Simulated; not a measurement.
# B3N6LiSr4, r2SCAN: a self-consistent calculation at fixed positions

Program: an electronic-structure code (development build), plane waves with its own PAW datasets. The cell is strained, with displaced atoms. It was generated, and needn't be a real material.

## Input

Lengths are in Å, energies in eV and positions fractional. Keys for the starting density, mixing and convergence are left out.

```yaml
crystal:
  lattice:
    - [-3.864371, 3.799423, 3.782222]
    - [3.798734, -3.770008, 3.68717]
    - [3.733933, 3.63957, -3.752807]
  atoms:
    - { symbol: B, position: [0.009928, 0.513142, 0.499662] }
    - { symbol: B, position: [0.498767, 0.990448, 0.486702] }
    - { symbol: B, position: [0.512834, 0.504058, 0.011897] }
    - { symbol: "N", position: [0.999749, 0.320719, 0.314814] }
    - { symbol: "N", position: [0.318562, 0.995113, 0.315968] }
    - { symbol: "N", position: [0.00503, 0.683854, 0.683566] }
    - { symbol: "N", position: [0.689723, 0.004025, 0.677516] }
    - { symbol: "N", position: [0.316627, 0.312504, 0.008662] }
    - { symbol: "N", position: [0.672021, 0.671274, 0.981624] }
    - { symbol: Li, position: [0.992983, 0.004478, 0.002631] }
    - { symbol: Sr, position: [0.518789, 0.508611, 0.519925] }
    - { symbol: Sr, position: [0.504205, 0.007724, 0.006555] }
    - { symbol: Sr, position: [0.002267, 0.997154, 0.506768] }
    - { symbol: Sr, position: [0.998117, 0.493568, 0.004646] }
kpoints:
  mp_grid: { grid: [4, 4, 4], shift: [0.0, 0.0, 0.0] }
magnetization:
  spin_polarized: false
scf:
  occupations: { method: fermi_dirac }
  lower_state_search: "off"
hamiltonian:
  pseudopotentials: { kind: paw }
  xc: r2scan
basis:
  ecutwfc: 500
```

## Result

- Free energy: -17221.5514 eV per cell, -1230.1108 eV per atom (its zero depends on the PAW datasets)
- Energy extrapolated to zero smearing: -17221.5514 eV per cell
- Valence electrons: 82
- k-points at the start of the run: 36
- Spin: not polarised

Electrons near each atom are the smooth valence density's integral over a sphere (radii in Å: B 1.15, N 1.02, Li 1.40, Sr 1.40). The spheres may overlap, only waves up to 11 Å⁻¹ are summed, and the values aren't ionic charges.

| Atom | Electrons |
|---|---|
| B 1 | 4.23 |
| B 2 | 4.39 |
| B 3 | 4.11 |
| N 4 | 5.06 |
| N 5 | 5.12 |
| N 6 | 5.09 |
| N 7 | 5.08 |
| N 8 | 4.99 |
| N 9 | 5.12 |
| Li 10 | 2.73 |
| Sr 11 | 8.10 |
| Sr 12 | 8.07 |
| Sr 13 | 8.07 |
| Sr 14 | 8.08 |

Long-wave Fourier components of the smooth valence density, as the integral over the cell of the density times exp(-iG·r), in electrons:

| h k l | d, Å | Re | Im |
|---|---|---|---|
| 1 -1 0 | 5.385 | 1.61 | -0.57 |
| 1 0 -1 | 5.348 | 2.36 | -0.23 |
| 1 0 0 | 5.289 | 1.87 | 0.96 |
| 0 1 0 | 5.257 | 1.70 | 0.03 |
| 0 1 -1 | 5.250 | 2.16 | -0.95 |
| 0 0 1 | 5.201 | 1.91 | 0.49 |
| 1 -1 -1 | 3.764 | -5.23 | -1.54 |
| 1 1 -1 | 3.734 | -5.41 | -1.49 |
| 1 -1 1 | 3.718 | -5.02 | 2.16 |
| 2 -1 -1 | 3.122 | -9.90 | 0.66 |
| 2 -1 0 | 3.097 | -10.9 | 1.37 |
| 2 0 -1 | 3.094 | -10.3 | 1.09 |
| 1 -2 0 | 3.077 | -10.5 | -0.15 |
| 1 -2 1 | 3.063 | -9.79 | -0.63 |

This state isn't known to be the ground state.
